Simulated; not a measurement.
# Bi2F4Br2Sr2, r2SCAN: a self-consistent calculation at fixed positions

Program: an electronic-structure code (development build), plane waves with its own PAW datasets. The cell is a known structure type with other elements put in, at an estimated volume. It was generated, and needn't be a real material.

## Input

Lengths are in Å, energies in eV and positions fractional. Keys for the starting density, mixing and convergence are left out.

```yaml
crystal:
  lattice:
    - [5.875089, 0.0, 0.0]
    - [2.937545, -6.531804, 0.0]
    - [0.0, 0.0, -5.751223]
  atoms:
    - { symbol: Bi, position: [0.0796, 0.8408, 0.75] }
    - { symbol: Bi, position: [0.9204, 0.1592, 0.25] }
    - { symbol: F, position: [0.247, 0.0, 0.0] }
    - { symbol: F, position: [0.753, 0.0, 0.5] }
    - { symbol: F, position: [0.753, 0.0, 0.0] }
    - { symbol: F, position: [0.247, 0.0, 0.5] }
    - { symbol: Br, position: [0.7456, 0.5088, 0.75] }
    - { symbol: Br, position: [0.2544, 0.4912, 0.25] }
    - { symbol: Sr, position: [0.3943, 0.2114, 0.75] }
    - { symbol: Sr, position: [0.6057, 0.7886, 0.25] }
kpoints:
  mp_grid: { grid: [4, 3, 3], shift: [0.0, 0.0, 0.5] }
magnetization:
  spin_polarized: false
scf:
  occupations: { method: fermi_dirac, width: 0.0253 }
  lower_state_search: "off"
hamiltonian:
  pseudopotentials: { kind: paw }
  xc: r2scan
basis:
  ecutwfc: 500
```

## Result

- Free energy: -40764.6837 eV per cell, -4076.4684 eV per atom (its zero depends on the PAW datasets)
- Energy extrapolated to zero smearing: -40764.6803 eV per cell
- Valence electrons: 92
- k-points at the start of the run: 14
- Spin: not polarised

Electrons near each atom are the smooth valence density's integral over a sphere (radii in Å: Bi 1.40, F 0.96, Br 1.40, Sr 1.40). The spheres may overlap, only waves up to 11 Å⁻¹ are summed, and the values aren't ionic charges.

| Atom | Electrons |
|---|---|
| Bi 1 | 12.75 |
| Bi 2 | 12.75 |
| F 3 | 6.78 |
| F 4 | 6.78 |
| F 5 | 6.78 |
| F 6 | 6.78 |
| Br 7 | 6.07 |
| Br 8 | 6.07 |
| Sr 9 | 7.99 |
| Sr 10 | 7.99 |

Long-wave Fourier components of the smooth valence density, as its integral over the cell times exp(-iG·r), in electrons:

| h k l | d, Å | Re | Im |
|---|---|---|---|
| 0 1 0 | 6.532 | 32.4 | 0.00 |
| 1 1 0 | 5.358 | 9.48 | 0.00 |
| 1 0 0 | 5.358 | 9.48 | 0.00 |
| 0 1 1 | 4.316 | -5.84 | 0.00 |
| 0 1 -1 | 4.316 | 5.84 | 0.00 |
| 1 0 1 | 3.920 | 8.49 | 0.00 |
| 1 0 -1 | 3.920 | -8.49 | 0.00 |
| 1 1 1 | 3.920 | -8.49 | 0.00 |
| 1 1 -1 | 3.920 | 8.49 | 0.00 |
| 1 2 0 | 3.498 | 6.61 | 0.00 |
| 1 -1 0 | 3.498 | 6.61 | 0.00 |
| 0 2 0 | 3.266 | 13.7 | 0.00 |
| 1 2 1 | 2.989 | -29.6 | 0.00 |
| 1 2 -1 | 2.989 | 29.6 | 0.00 |

This state isn't known to be the ground state.
